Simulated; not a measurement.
# Ca4Si6Ag2, a composed functional: a self-consistent calculation at fixed positions

Program: an electronic-structure code (development build), plane waves with its own PAW datasets. The cell matches entry 1509769 of the Crystallography Open Database, at 0.982 times its volume per atom.

## Input

Lengths are in Å, energies in eV and positions fractional. Keys for the starting density, mixing and convergence are left out.

```yaml
crystal:
  lattice:
    - [-4.132006, 7.151376, 0.0]
    - [4.132006, 0.0, 4.296491]
    - [4.132006, 7.151376, 0.0]
  atoms:
    - { symbol: Ca, position: [0.24885, 0.4977, 0.75115] }
    - { symbol: Ca, position: [0.75115, 0.5023, 0.24885] }
    - { symbol: Ca, position: [0.25, 0.5, 0.25] }
    - { symbol: Ca, position: [0.75, 0.5, 0.75] }
    - { symbol: Si, position: [0.83667, 0.0, 0.32473] }
    - { symbol: Si, position: [0.16333, 0.0, 0.67527] }
    - { symbol: Si, position: [0.67527, 0.0, 0.16333] }
    - { symbol: Si, position: [0.32473, 0.0, 0.83667] }
    - { symbol: Si, position: [0.1618, 0.0, 0.1618] }
    - { symbol: Si, position: [0.8382, 0.0, 0.8382] }
    - { symbol: Ag, position: [0.66668, 0.0, 0.66668] }
    - { symbol: Ag, position: [0.33332, 0.0, 0.33332] }
kpoints:
  mp_grid: { grid: [4, 4, 4], shift: [0.0, 0.5, 0.0] }
magnetization:
  spin_polarized: false
scf:
  occupations: { method: methfessel_paxton, width: 0.0691 }
  lower_state_search: "off"
hamiltonian:
  pseudopotentials: { kind: paw }
  xc: { exchange: b88, correlation: lda }
basis:
  ecutwfc: 420
```

## Result

- Free energy: -26617.8336 eV per cell, -2218.1528 eV per atom (its zero depends on the PAW datasets)
- Energy extrapolated to zero smearing: -26617.8339 eV per cell
- Valence electrons: 102
- k-points at the start of the run: 15
- Spin: not polarised

Electrons near each atom are the smooth valence density's integral over a sphere (radii in Å: Ca 1.40, Si 1.40, Ag 1.40). The spheres may overlap, only waves up to 11 Å⁻¹ are summed, and the values aren't ionic charges.

| Atom | Electrons |
|---|---|
| Ca 1 | 8.47 |
| Ca 2 | 8.47 |
| Ca 3 | 8.43 |
| Ca 4 | 8.43 |
| Si 5 | 3.59 |
| Si 6 | 3.59 |
| Si 7 | 3.59 |
| Si 8 | 3.59 |
| Si 9 | 3.59 |
| Si 10 | 3.59 |
| Ag 11 | 18.37 |
| Ag 12 | 18.37 |

Long-wave Fourier components of the smooth valence density, as its integral over the cell times exp(-iG·r), in electrons:

| h k l | d, Å | Re | Im |
|---|---|---|---|
| 1 0 1 | 7.151 | -13.5 | 0.00 |
| 0 0 1 | 5.499 | -13.2 | 0.00 |
| 0 1 1 | 5.499 | -13.2 | 0.00 |
| 1 0 0 | 5.499 | -13.2 | 0.00 |
| 1 -1 0 | 5.499 | -13.2 | 0.00 |
| 0 1 0 | 4.296 | 15.4 | 0.00 |
| 1 -1 -1 | 4.132 | 26.1 | 0.00 |
| 1 0 2 | 3.722 | 25.3 | 0.00 |
| 1 1 2 | 3.722 | 25.3 | 0.00 |
| 2 0 1 | 3.722 | 25.3 | 0.00 |
| 2 -1 1 | 3.722 | 25.3 | 0.00 |
| 1 1 1 | 3.683 | -12.3 | 0.00 |
| 1 -1 1 | 3.683 | -12.3 | 0.00 |
| 0 1 2 | 3.578 | 6.22 | 0.00 |

This state isn't known to be the ground state.
